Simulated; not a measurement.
# Rb2KF6V, LDA +U: a self-consistent calculation at fixed positions

Program: an electronic-structure code (development build), plane waves with its own PAW datasets. The cell is strained, with displaced atoms. It was generated, and needn't be a real material.

## Input

Lengths are in Å, energies in eV and positions fractional. Keys for the starting density, mixing and convergence are left out.

```yaml
crystal:
  lattice:
    - [0.02398, 4.326283, 4.415817]
    - [4.370718, 0.046736, 4.393062]
    - [4.377255, 4.310065, 0.040198]
  atoms:
    - { symbol: Rb, position: [0.275256, 0.305554, 0.226005] }
    - { symbol: Rb, position: [0.707735, 0.752347, 0.770284] }
    - { symbol: K, position: [0.534705, 0.527256, 0.427522] }
    - { symbol: F, position: [0.823557, 0.146067, 0.276212] }
    - { symbol: F, position: [0.197946, 0.774892, 0.229701] }
    - { symbol: F, position: [0.18578, 0.752267, 0.796282] }
    - { symbol: F, position: [0.783811, 0.220199, 0.773321] }
    - { symbol: F, position: [0.264485, 0.226567, 0.77684] }
    - { symbol: F, position: [0.791062, 0.776291, 0.232739] }
    - { symbol: V, position: [0.009873, 0.016573, 0.984518], spin: 2.0 }
kpoints:
  mp_grid: { grid: [4, 4, 4], shift: [0.0, 0.5, 0.5] }
magnetization:
  spin_polarized: true
scf:
  occupations: { method: fermi_dirac }
hamiltonian:
  pseudopotentials: { kind: paw }
  xc: lda
  hubbard:
    projectors: all-electron-ortho-atomic
    sites: [{ species: V, l: d, u_eff: 5.7 }]
    double_counting: amf
basis:
  ecutwfc: 420
```

## Result

- Free energy: -15474.4951 eV per cell, -1547.4495 eV per atom (its zero depends on the PAW datasets)
- Energy extrapolated to zero smearing: -15474.4951 eV per cell
- Valence electrons: 82
- k-points at the start of the run: 32
- Spin: collinear
- Total spin moment of the cell: about 0.0 μB

Electrons near each atom are the smooth valence density's integral over a sphere (radii in Å: Rb 1.40, K 1.40, F 0.96, V 1.40). The spheres may overlap, only waves up to 11 Å⁻¹ are summed, and the values aren't ionic charges. The spin moments are the program's own, from other spheres that don't overlap.

| Atom | Electrons | Spin moment, μB |
|---|---|---|
| Rb 1 | 7.45 | 0.00 |
| Rb 2 | 7.44 | 0.00 |
| K 3 | 8.01 | 0.00 |
| F 4 | 6.71 | 0.01 |
| F 5 | 6.74 | -0.01 |
| F 6 | 6.68 | 0.01 |
| F 7 | 6.71 | -0.01 |
| F 8 | 6.67 | 0.00 |
| F 9 | 6.70 | 0.00 |
| V 10 | 12.96 | 0.00 |

Eigenvalues of the Hubbard occupation matrices (spin up; spin down):

- V 10 3d: 0.09 0.11 0.19 0.22 0.99; 0.08 0.11 0.19 0.22 0.99

Long-wave Fourier components of the smooth valence density, as its integral over the cell times exp(-iG·r), in electrons:

| h k l | d, Å | Re | Im |
|---|---|---|---|
| 1 1 1 | 5.062 | 10.4 | -1.65 |
| 1 0 0 | 5.025 | 11.0 | 0.53 |
| 0 0 1 | 5.000 | 10.4 | -2.30 |
| 0 1 0 | 4.989 | 9.75 | 1.89 |
| 1 1 0 | 4.384 | 17.5 | 4.11 |
| 0 1 1 | 4.362 | 18.3 | 2.30 |
| 1 0 1 | 4.294 | 16.8 | -5.03 |
| 1 2 1 | 3.098 | 11.6 | -5.04 |
| 2 1 1 | 3.090 | 11.2 | 0.97 |
| 1 0 -1 | 3.086 | 11.0 | -3.88 |
| 1 1 2 | 3.071 | 10.8 | 0.50 |
| 1 -1 0 | 3.050 | 15.0 | 2.58 |
| 0 1 -1 | 3.046 | 8.21 | -1.12 |
| 2 2 1 | 2.653 | -2.12 | 1.94 |

This state isn't known to be the ground state.
